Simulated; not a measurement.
# LiCo2O6Cl, RPBE +U: a self-consistent calculation at fixed positions

Program: an electronic-structure code (development build), plane waves with its own PAW datasets. The cell is a known structure type with other elements put in, at an estimated volume. It was generated, and needn't be a real material.

## Input

Lengths are in Å, energies in eV and positions fractional. Keys for the starting density, mixing and convergence are left out.

```yaml
crystal:
  lattice:
    - [4.963995, 0.0, 0.0]
    - [-2.481997, 4.298949, 0.0]
    - [0.0, 0.0, 6.965796]
  atoms:
    - { symbol: Li, position: [0.0, 0.0, 0.0] }
    - { symbol: Co, position: [0.3333, 0.6667, 0.0] }
    - { symbol: Co, position: [0.6667, 0.3333, 0.0] }
    - { symbol: O, position: [0.0, 0.63615, 0.1334] }
    - { symbol: O, position: [0.36385, 0.36385, 0.1334] }
    - { symbol: O, position: [0.63615, 0.0, 0.1334] }
    - { symbol: O, position: [0.36385, 0.0, 0.8666] }
    - { symbol: O, position: [0.63615, 0.63615, 0.8666] }
    - { symbol: O, position: [0.0, 0.36385, 0.8666] }
    - { symbol: Cl, position: [0.0, 0.0, 0.5] }
kpoints:
  mp_grid: { grid: [4, 4, 3], shift: [0.0, 0.0, 0.0] }
magnetization:
  spin_polarized: true
scf:
  occupations: { method: fermi_dirac }
hamiltonian:
  pseudopotentials: { kind: paw }
  xc: rpbe
  hubbard:
    projectors: all-electron-ortho-atomic
    sites: [{ species: Co, l: d, u: 3.49, j: 0.73 }]
    double_counting: amf
basis:
  ecutwfc: 420
```

## Result

- Free energy: -14957.6452 eV per cell, -1495.7645 eV per atom (its zero depends on the PAW datasets)
- Energy extrapolated to zero smearing: -14957.5301 eV per cell
- Valence electrons: 80
- k-points at the start of the run: 26 (the crystal's symmetry wasn't imposed)
- Spin: collinear
- Total spin moment of the cell: about 6.0 μB

Electrons near each atom are the smooth valence density's integral over a sphere (radii in Å: Li 1.40, Co 1.39, O 0.95, Cl 1.28). The spheres may overlap, only waves up to 11 Å⁻¹ are summed, and the values aren't ionic charges. The spin moments are the program's own, from other spheres that don't overlap.

| Atom | Electrons | Spin moment, μB |
|---|---|---|
| Li 1 | 3.61 | 0.02 |
| Co 2 | 18.51 | 0.79 |
| Co 3 | 18.51 | 0.79 |
| O 4 | 5.56 | 0.48 |
| O 5 | 5.56 | 0.48 |
| O 6 | 5.56 | 0.48 |
| O 7 | 5.56 | 0.48 |
| O 8 | 5.56 | 0.48 |
| O 9 | 5.56 | 0.48 |
| Cl 10 | 5.84 | 0.88 |

Long-wave Fourier components of the smooth valence density, as its integral over the cell times exp(-iG·r), in electrons:

| h k l | d, Å | Re | Im |
|---|---|---|---|
| 0 0 1 | 6.966 | 50.6 | 0.00 |
| 0 1 0 | 4.299 | -10.3 | 0.00 |
| 1 0 0 | 4.299 | -10.3 | 0.00 |
| 1 -1 0 | 4.299 | -10.3 | 0.00 |
| 0 1 1 | 3.658 | -17.7 | 0.00 |
| 0 1 -1 | 3.658 | -17.7 | 0.00 |
| 1 0 1 | 3.658 | -17.7 | 0.00 |
| 1 0 -1 | 3.658 | -17.7 | 0.00 |
| 1 -1 1 | 3.658 | -17.7 | 0.00 |
| 1 -1 -1 | 3.658 | -17.7 | 0.00 |
| 0 0 2 | 3.483 | 29.5 | 0.00 |
| 0 1 2 | 2.706 | -6.77 | 0.00 |
| 0 1 -2 | 2.706 | -6.77 | 0.00 |
| 1 0 2 | 2.706 | -6.77 | 0.00 |

This state isn't known to be the ground state.
